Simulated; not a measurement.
# Si2Te4, r2SCAN: a self-consistent calculation at fixed positions

Program: an electronic-structure code (development build), plane waves with its own PAW datasets. The cell is a known structure type with other elements put in, then strained and with its atoms displaced. It was generated, and needn't be a real material.

## Input

Lengths are in Å, energies in eV and positions fractional. Keys for the starting density, mixing and convergence are left out.

```yaml
crystal:
  lattice:
    - [0.005327, 0.0142, 6.461605]
    - [5.284718, -3.151304, 3.228163]
    - [5.301451, 3.18867, -3.21896]
  atoms:
    - { symbol: Si, position: [0.227088, 0.011575, 0.984535] }
    - { symbol: Si, position: [0.769997, 0.991213, 0.007403] }
    - { symbol: Te, position: [0.213108, 0.908796, 0.336597] }
    - { symbol: Te, position: [0.776697, 0.097092, 0.668835] }
    - { symbol: Te, position: [0.26531, 0.348057, 0.893793] }
    - { symbol: Te, position: [0.717297, 0.666322, 0.098164] }
kpoints:
  mp_grid: { grid: [4, 4, 4], shift: [0.5, 0.0, 0.0] }
magnetization:
  spin_polarized: false
scf:
  occupations: { method: gaussian, width: 0.0451 }
  lower_state_search: "off"
hamiltonian:
  pseudopotentials: { kind: paw }
  xc: r2scan
basis:
  ecutwfc: 500
```

## Result

- Free energy: -29257.5521 eV per cell, -4876.2587 eV per atom (its zero depends on the PAW datasets)
- Energy extrapolated to zero smearing: -29257.5521 eV per cell
- Valence electrons: 72
- k-points at the start of the run: 32
- Spin: not polarised

Electrons near each atom are the smooth valence density's integral over a sphere (radii in Å: Si 1.40, Te 1.40). The spheres may overlap, only waves up to 11 Å⁻¹ are summed, and the values aren't ionic charges.

| Atom | Electrons |
|---|---|
| Si 1 | 3.52 |
| Si 2 | 3.57 |
| Te 3 | 14.23 |
| Te 4 | 14.29 |
| Te 5 | 14.16 |
| Te 6 | 14.19 |

Long-wave Fourier components of the smooth valence density, as its integral over the cell times exp(-iG·r), in electrons:

| h k l | d, Å | Re | Im |
|---|---|---|---|
| 1 1 0 | 5.519 | -0.72 | 0.07 |
| 1 0 -1 | 5.511 | 1.22 | 0.42 |
| 0 0 1 | 5.465 | 13.1 | 0.89 |
| 0 1 0 | 5.431 | 12.8 | 0.19 |
| 0 1 1 | 5.293 | 8.75 | -0.04 |
| 1 0 0 | 4.541 | 1.78 | -0.04 |
| 1 1 -1 | 4.520 | 1.08 | 0.28 |
| 1 1 1 | 3.457 | -40.8 | -0.65 |
| 1 0 -2 | 3.444 | -40.6 | -1.39 |
| 1 -1 -1 | 3.436 | 41.4 | 2.91 |
| 1 2 0 | 3.431 | 40.6 | -0.81 |
| 2 1 -1 | 3.231 | 38.0 | 2.10 |
| 0 1 -1 | 3.177 | -33.4 | 1.23 |
| 1 2 1 | 3.099 | -0.77 | 0.16 |

This state isn't known to be the ground state.
